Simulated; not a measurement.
# YAs, r2SCAN: a self-consistent calculation at fixed positions

Program: an electronic-structure code (development build), plane waves with its own PAW datasets. The cell matches entry 7222977 of the Crystallography Open Database, at 1.019 times its volume per atom.

## Input

Lengths are in Å, energies in eV and positions fractional. Keys for the starting density, mixing and convergence are left out.

```yaml
crystal:
  lattice:
    - [0.0, 2.923586, 2.923586]
    - [2.923586, 0.0, 2.923586]
    - [2.923586, 2.923586, 0.0]
  atoms:
    - { symbol: "Y", position: [0.0, 0.0, 0.0] }
    - { symbol: As, position: [0.5, 0.5, 0.5] }
kpoints:
  mp_grid: { grid: [5, 5, 5], shift: [0.0, 0.0, 0.0] }
magnetization:
  spin_polarized: false
scf:
  occupations: { method: fermi_dirac }
  lower_state_search: "off"
hamiltonian:
  pseudopotentials: { kind: paw }
  xc: r2scan
basis:
  ecutwfc: 500
```

## Result

- Free energy: -8727.9478 eV per cell, -4363.9739 eV per atom (its zero depends on the PAW datasets)
- Energy extrapolated to zero smearing: -8727.9439 eV per cell
- Valence electrons: 26
- k-points at the start of the run: 10
- Spin: not polarised

Electrons near each atom are the smooth valence density's integral over a sphere (radii in Å: Y 1.40, As 1.40). The spheres may overlap, only waves up to 11 Å⁻¹ are summed, and the values aren't ionic charges.

| Atom | Electrons |
|---|---|
| Y 1 | 8.80 |
| As 2 | 14.30 |

Long-wave Fourier components of the smooth valence density, as its integral over the cell times exp(-iG·r), in electrons:

| h k l | d, Å | Re | Im |
|---|---|---|---|
| 0 0 1 | 3.376 | -5.05 | 0.00 |
| 0 1 0 | 3.376 | -5.05 | 0.00 |
| 1 0 0 | 3.376 | -5.05 | 0.00 |
| 1 1 1 | 3.376 | -5.05 | 0.00 |
| 0 1 1 | 2.924 | 15.0 | 0.00 |
| 1 0 1 | 2.924 | 15.0 | 0.00 |
| 1 1 0 | 2.924 | 15.0 | 0.00 |
| 0 1 -1 | 2.067 | 10.4 | 0.00 |
| 1 0 -1 | 2.067 | 10.4 | 0.00 |
| 1 1 2 | 2.067 | 10.4 | 0.00 |
| 1 2 1 | 2.067 | 10.4 | 0.00 |
| 1 -1 0 | 2.067 | 10.4 | 0.00 |
| 2 1 1 | 2.067 | 10.4 | 0.00 |
| 0 1 2 | 1.763 | -3.99 | 0.00 |

This state isn't known to be the ground state.
